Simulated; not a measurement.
# GeAg2S4Ba, a composed functional: a self-consistent calculation at fixed positions

Program: an electronic-structure code (development build), plane waves with its own PAW datasets. The cell is strained, with displaced atoms. It was generated, and needn't be a real material.

## Input

Lengths are in Å, energies in eV and positions fractional. Keys for the starting density, mixing and convergence are left out.

```yaml
crystal:
  lattice:
    - [-3.53419, 3.308093, 3.87172]
    - [3.432258, -3.413284, 3.874496]
    - [3.476331, 3.355425, -3.96131]
  atoms:
    - { symbol: Ge, position: [0.474807, 0.51686, 0.000865] }
    - { symbol: Ag, position: [0.73491, 0.256753, 0.536849] }
    - { symbol: Ag, position: [0.257685, 0.719689, 0.490372] }
    - { symbol: S, position: [0.520086, 0.519779, 0.343071] }
    - { symbol: S, position: [0.508789, 0.883245, 0.036856] }
    - { symbol: S, position: [0.170701, 0.175244, 0.661631] }
    - { symbol: S, position: [0.852746, 0.456996, 0.003818] }
    - { symbol: Ba, position: [0.022264, 0.013876, 0.029751] }
kpoints:
  mp_grid: { grid: [4, 4, 4], shift: [0.0, 0.0, 0.5] }
magnetization:
  spin_polarized: false
scf:
  occupations: { method: fermi_dirac }
  lower_state_search: "off"
hamiltonian:
  pseudopotentials: { kind: paw }
  xc: { exchange: { rpw86: 0.6, slater: 0.4 }, correlation: pbe }
basis:
  ecutwfc: 420
```

## Result

- Free energy: -28813.5721 eV per cell, -3601.6965 eV per atom (its zero depends on the PAW datasets)
- Energy extrapolated to zero smearing: -28813.5719 eV per cell
- Valence electrons: 86
- k-points at the start of the run: 32
- Spin: not polarised

Electrons near each atom are the smooth valence density's integral over a sphere (radii in Å: Ge 1.40, Ag 1.40, S 1.32, Ba 1.40). The spheres may overlap, only waves up to 11 Å⁻¹ are summed, and the values aren't ionic charges.

| Atom | Electrons |
|---|---|
| Ge 1 | 13.90 |
| Ag 2 | 18.09 |
| Ag 3 | 18.02 |
| S 4 | 5.61 |
| S 5 | 5.44 |
| S 6 | 5.59 |
| S 7 | 5.40 |
| Ba 8 | 7.34 |

Long-wave Fourier components of the smooth valence density, as the integral over the cell of the density times exp(-iG·r), in electrons:

| h k l | d, Å | Re | Im |
|---|---|---|---|
| 1 0 -1 | 5.222 | -2.59 | -1.79 |
| 0 1 -1 | 5.119 | -10.6 | 0.38 |
| 0 1 0 | 5.088 | -12.6 | -1.29 |
| 1 0 0 | 4.982 | -11.7 | -2.36 |
| 1 -1 0 | 4.837 | -11.6 | 4.88 |
| 0 0 1 | 4.753 | -9.73 | 0.45 |
| 1 1 -1 | 3.871 | -19.1 | -4.33 |
| 1 -1 -1 | 3.453 | 31.6 | 3.79 |
| 1 -1 1 | 3.330 | 33.0 | -1.27 |
| 1 1 -2 | 3.058 | 36.0 | 0.10 |
| 0 2 -1 | 3.025 | 37.4 | 13.1 |
| 2 0 -1 | 3.020 | 36.4 | 13.8 |
| 1 1 0 | 2.948 | 35.5 | -4.53 |
| 2 -1 -1 | 2.879 | -14.4 | -10.6 |

This state isn't known to be the ground state.
